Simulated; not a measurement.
# V2O6NH3, r2SCAN: a self-consistent calculation at fixed positions

Program: an electronic-structure code (development build), plane waves with its own PAW datasets. The cell is a slab in vacuum. It was generated, and needn't be a real material.

## Input

Lengths are in Å, energies in eV and positions fractional. Keys for the starting density, mixing and convergence are left out.

```yaml
crystal:
  lattice:
    - [5.978416, 0.0, 0.0]
    - [2.783745, -5.269878, 0.0]
    - [0.0, 0.0, 18.79299522]
  atoms:
    - { symbol: V, position: [0.363162, 0.336913, 0.54350693] }
    - { symbol: V, position: [0.677755, 0.689037, 0.54487273] }
    - { symbol: O, position: [0.013026, 0.189295, 0.54770382] }
    - { symbol: O, position: [0.830613, 0.009903, 0.54142777] }
    - { symbol: O, position: [0.210458, 0.830696, 0.54465074] }
    - { symbol: "N", position: [0.008774, 0.01295, 0.54395971] }
    - { symbol: O, position: [0.543735, 0.457392, 0.45229618] }
    - { symbol: O, position: [0.002603, 0.556678, 0.45761048] }
    - { symbol: O, position: [0.454793, 0.998956, 0.45649984] }
    - { symbol: H, position: [0.699586, 0.317451, 0.45625754] }
    - { symbol: H, position: [0.009305, 0.683912, 0.45655263] }
    - { symbol: H, position: [0.318456, 0.003265, 0.45437128] }
kpoints:
  mp_grid: { grid: [4, 4, 1], shift: [0.0, 0.5, 0.0] }
magnetization:
  spin_polarized: false
scf:
  occupations: { method: cold, width: 0.0154 }
  lower_state_search: "off"
hamiltonian:
  pseudopotentials: { kind: paw }
  xc: r2scan
efield:
  axis: 3
  dipole_correction: true
basis:
  ecutwfc: 500
```

## Result

- Free energy: -9658.6276 eV per cell, -804.8856 eV per atom (its zero depends on the PAW datasets)
- Energy extrapolated to zero smearing: -9658.6276 eV per cell
- Valence electrons: 70
- k-points at the start of the run: 8
- Spin: not polarised

Electrons near each atom are the smooth valence density's integral over a sphere (radii in Å: V 1.40, O 0.95, N 1.02, H 0.66). The spheres may overlap, only waves up to 11 Å⁻¹ are summed, and the values aren't ionic charges.

| Atom | Electrons |
|---|---|
| V 1 | 11.39 |
| V 2 | 11.39 |
| O 3 | 6.56 |
| O 4 | 6.52 |
| O 5 | 6.22 |
| N 6 | 8.72 |
| O 7 | 5.74 |
| O 8 | 5.91 |
| O 9 | 5.88 |
| H 10 | 1.20 |
| H 11 | 1.71 |
| H 12 | 1.60 |

Long-wave Fourier components of the smooth valence density, as its integral over the cell times exp(-iG·r), in electrons:

| h k l | d, Å | Re | Im |
|---|---|---|---|
| 0 0 1 | 18.793 | -66.5 | 7.36 |
| 0 0 2 | 9.396 | 56.7 | -13.6 |
| 0 0 3 | 6.264 | -42.4 | 17.8 |
| 1 0 0 | 5.286 | -3.43 | 0.14 |
| 0 1 0 | 5.270 | -0.54 | 0.37 |
| 1 1 0 | 5.112 | -1.69 | 0.03 |
| 1 0 1 | 5.089 | 3.18 | 2.00 |
| 1 0 -1 | 5.089 | 3.27 | -2.26 |
| 0 1 1 | 5.074 | 0.59 | 2.31 |
| 0 1 -1 | 5.074 | 0.33 | -3.05 |
| 1 1 1 | 4.933 | 2.09 | 2.00 |
| 1 1 -1 | 4.933 | 1.21 | -2.21 |
| 0 0 4 | 4.698 | 25.9 | -19.9 |
| 1 0 2 | 4.607 | -2.56 | -3.87 |

This state isn't known to be the ground state.
